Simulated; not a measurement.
# InNd7Ge3, RPBE: a self-consistent calculation at fixed positions

Program: an electronic-structure code (development build), plane waves with its own PAW datasets. The system is an isolated atom, molecule or cluster in a periodic box.

## Input

Lengths are in Å, energies in eV and positions fractional. Keys for the starting density, mixing and convergence are left out.

```yaml
crystal:
  lattice:
    - [15.899579, 0.0, 0.0]
    - [0.0, 16.075162, 0.0]
    - [0.0, 0.0, 17.01428]
  atoms:
    - { symbol: In, position: [0.505306959, 0.48958443, 0.499611577] }
    - { symbol: Nd, position: [0.383996563, 0.32953969, 0.552802994] }
    - { symbol: Ge, position: [0.458274568, 0.35370314, 0.396780802] }
    - { symbol: Ge, position: [0.33317888, 0.508666221, 0.546718027] }
    - { symbol: Nd, position: [0.402726192, 0.67046031, 0.506008014] }
    - { symbol: Nd, position: [0.346028637, 0.496828946, 0.372860778] }
    - { symbol: Nd, position: [0.44104791, 0.501219926, 0.688649539] }
    - { symbol: Ge, position: [0.557944605, 0.622423817, 0.601479785] }
    - { symbol: Nd, position: [0.62786812, 0.648543469, 0.444849635] }
    - { symbol: Nd, position: [0.569043859, 0.474151477, 0.311350461] }
    - { symbol: Nd, position: [0.66682112, 0.479943164, 0.627129381] }
kpoints:
  mp_grid: { grid: [1, 1, 1], shift: [0.0, 0.0, 0.0] }
magnetization:
  spin_polarized: false
scf:
  occupations: { method: fermi_dirac, width: 0.0846 }
  lower_state_search: "off"
hamiltonian:
  pseudopotentials: { kind: paw }
  xc: rpbe
basis:
  ecutwfc: 420
```

## Result

- Free energy: -69876.1393 eV per cell, -6352.3763 eV per atom (its zero depends on the PAW datasets)
- Energy extrapolated to zero smearing: -69874.1001 eV per cell
- Valence electrons: 153
- k-points at the start of the run: 1
- Spin: not polarised

Electrons near each atom are the smooth valence density's integral over a sphere (radii in Å: In 1.40, Nd 1.40, Ge 1.40). The spheres may overlap, only waves up to 11 Å⁻¹ are summed, and the values aren't ionic charges.

| Atom | Electrons |
|---|---|
| In 1 | 11.51 |
| Nd 2 | 11.55 |
| Ge 3 | 12.84 |
| Ge 4 | 12.95 |
| Nd 5 | 11.55 |
| Nd 6 | 11.55 |
| Nd 7 | 11.54 |
| Ge 8 | 12.92 |
| Nd 9 | 11.53 |
| Nd 10 | 11.51 |
| Nd 11 | 11.52 |

Long-wave Fourier components of the smooth valence density, as its integral over the cell times exp(-iG·r), in electrons:

| h k l | d, Å | Re | Im |
|---|---|---|---|
| 0 0 1 | 17.014 | -117 | 4.10 |
| 0 1 0 | 16.075 | -120 | 5.36 |
| 1 0 0 | 15.900 | -116 | -15.8 |
| 0 1 1 | 11.685 | 81.2 | -11.8 |
| 0 1 -1 | 11.685 | 94.8 | -2.75 |
| 1 0 1 | 11.617 | 85.7 | 14.4 |
| 1 0 -1 | 11.617 | 89.1 | 17.6 |
| 1 1 0 | 11.304 | 77.5 | 7.92 |
| 1 -1 0 | 11.304 | 101 | 14.4 |
| 1 1 1 | 9.416 | -43.3 | -3.84 |
| 1 1 -1 | 9.416 | -65.1 | -9.28 |
| 1 -1 1 | 9.416 | -80.9 | -14.7 |
| 1 -1 -1 | 9.416 | -69.9 | -18.0 |
| 0 0 2 | 8.507 | 44.1 | -7.78 |

This state isn't known to be the ground state.
